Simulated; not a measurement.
# Lu2Cl5, r2SCAN: a self-consistent calculation at fixed positions

Program: an electronic-structure code (development build), plane waves with its own PAW datasets. The cell is a crystal's, with a point defect. It was generated, and needn't be a real material.

## Input

Lengths are in Å, energies in eV and positions fractional. Keys for the starting density, mixing and convergence are left out.

```yaml
crystal:
  lattice:
    - [3.180496, 5.51088, -0.119951]
    - [3.069649, -5.446759, 0.138389]
    - [2.03034, 0.159159, -5.898611]
  atoms:
    - { symbol: Lu, position: [0.166855, 0.833709, 0.489432] }
    - { symbol: Lu, position: [0.837927, 0.155751, 0.469947] }
    - { symbol: Cl, position: [0.571212, 0.920046, 0.234667] }
    - { symbol: Cl, position: [0.06634, 0.423044, 0.745711] }
    - { symbol: Cl, position: [0.396086, 0.051564, 0.720884] }
    - { symbol: Cl, position: [0.722681, 0.753453, 0.762007] }
    - { symbol: Cl, position: [0.266484, 0.217113, 0.252483] }
kpoints:
  mp_grid: { grid: [4, 4, 3], shift: [0.0, 0.0, 0.5] }
magnetization:
  spin_polarized: false
scf:
  occupations: { method: fermi_dirac }
  lower_state_search: "off"
hamiltonian:
  pseudopotentials: { kind: paw }
  xc: r2scan
basis:
  ecutwfc: 500
```

## Result

- Free energy: -34919.6423 eV per cell, -4988.5203 eV per atom (its zero depends on the PAW datasets)
- Energy extrapolated to zero smearing: -34919.5815 eV per cell
- Valence electrons: 85
- k-points at the start of the run: 26
- Spin: not polarised

Electrons near each atom are the smooth valence density's integral over a sphere (radii in Å: Lu 1.40, Cl 1.28). The spheres may overlap, only waves up to 11 Å⁻¹ are summed, and the values aren't ionic charges.

| Atom | Electrons |
|---|---|
| Lu 1 | 23.11 |
| Lu 2 | 22.84 |
| Cl 3 | 6.33 |
| Cl 4 | 6.28 |
| Cl 5 | 6.36 |
| Cl 6 | 6.25 |
| Cl 7 | 6.34 |

Long-wave Fourier components of the smooth valence density, as its integral over the cell times exp(-iG·r), in electrons:

| h k l | d, Å | Re | Im |
|---|---|---|---|
| 0 0 1 | 5.900 | -43.9 | 0.32 |
| 1 -1 0 | 5.473 | -18.8 | 4.68 |
| 1 0 0 | 5.213 | 16.0 | -3.66 |
| 0 1 0 | 5.196 | 29.0 | -0.74 |
| 1 0 1 | 4.683 | -21.6 | 4.41 |
| 0 1 1 | 4.529 | -27.6 | -8.01 |
| 1 -1 1 | 4.110 | 22.4 | 0.00 |
| 1 -1 -1 | 3.922 | 14.5 | 0.96 |
| 0 1 -1 | 3.476 | -14.9 | 6.77 |
| 1 0 -1 | 3.421 | -18.1 | 0.08 |
| 2 -1 0 | 3.111 | -38.2 | 5.90 |
| 1 -2 0 | 3.100 | -32.7 | -1.02 |
| 1 1 1 | 3.070 | -32.7 | -8.07 |
| 2 -1 1 | 3.026 | 17.6 | -0.19 |

This state isn't known to be the ground state.
